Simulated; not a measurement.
# Al3Nb, r2SCAN with spin-orbit coupling: a self-consistent calculation at fixed positions

Program: an electronic-structure code (development build), plane waves with its own PAW datasets. The cell is a crystal's, with a point defect. It was generated, and needn't be a real material.

## Input

Lengths are in Å, energies in eV and positions fractional. Keys for the starting density, mixing and convergence are left out.

```yaml
crystal:
  lattice:
    - [0.036757, 3.548939, 0.003956]
    - [3.578622, 0.036757, -0.032053]
    - [1.84447, 1.788308, -4.178695]
  atoms:
    - { symbol: Al, position: [0.458558, 0.420355, 0.978302] }
    - { symbol: Al, position: [0.799322, 0.229037, 0.443601] }
    - { symbol: Nb, position: [0.320437, 0.715074, 0.523685], spin: 1, spin_axis: [0.37602, 0.36457, -0.85188] }
    - { symbol: Al, position: [0.990289, 0.948695, 0.049277] }
kpoints:
  mp_grid: { grid: [6, 6, 4], shift: [0.5, 0.0, 0.5] }
magnetization:
  noncollinear: true
  spin_orbit: true
scf:
  occupations: { method: fermi_dirac }
hamiltonian:
  pseudopotentials: { kind: paw_fr }
  xc: r2scan
basis:
  ecutwfc: 500
```

## Result

- Free energy: -6177.5947 eV per cell, -1544.3987 eV per atom (its zero depends on the PAW datasets)
- Energy extrapolated to zero smearing: -6177.5888 eV per cell
- Valence electrons: 22
- k-points at the start of the run: 144
- Spin: spinor wavefunctions, with every site's spin moment under 0.01 μB

Electrons near each atom are the smooth valence density's integral over a sphere (radii in Å: Al 1.40, Nb 1.40). The spheres may overlap, only waves up to 11 Å⁻¹ are summed, and the values aren't ionic charges.

| Atom | Electrons |
|---|---|
| Al 1 | 2.94 |
| Al 2 | 3.00 |
| Nb 3 | 12.02 |
| Al 4 | 2.92 |

Long-wave Fourier components of the smooth valence density, as its integral over the cell times exp(-iG·r), in electrons:

| h k l | d, Å | Re | Im |
|---|---|---|---|
| 0 0 1 | 4.164 | -7.75 | 0.64 |
| 0 1 1 | 3.309 | 0.34 | -7.45 |
| 1 0 0 | 3.267 | -3.04 | -6.27 |
| 0 1 0 | 3.266 | -1.46 | 6.49 |
| 1 0 1 | 3.261 | 4.36 | 4.95 |
| 1 1 1 | 2.546 | -5.07 | 2.18 |
| 1 -1 0 | 2.494 | -4.05 | 3.33 |
| 0 1 2 | 2.212 | 0.31 | 4.38 |
| 1 0 -1 | 2.189 | 1.24 | 4.11 |
| 1 0 2 | 2.184 | -2.81 | -3.19 |
| 1 1 2 | 2.183 | 3.60 | -2.20 |
| 0 1 -1 | 2.175 | 1.54 | -4.00 |
| 1 1 0 | 2.162 | 3.92 | -0.98 |
| 1 -1 -1 | 2.153 | 3.49 | -1.97 |

This state isn't known to be the ground state.
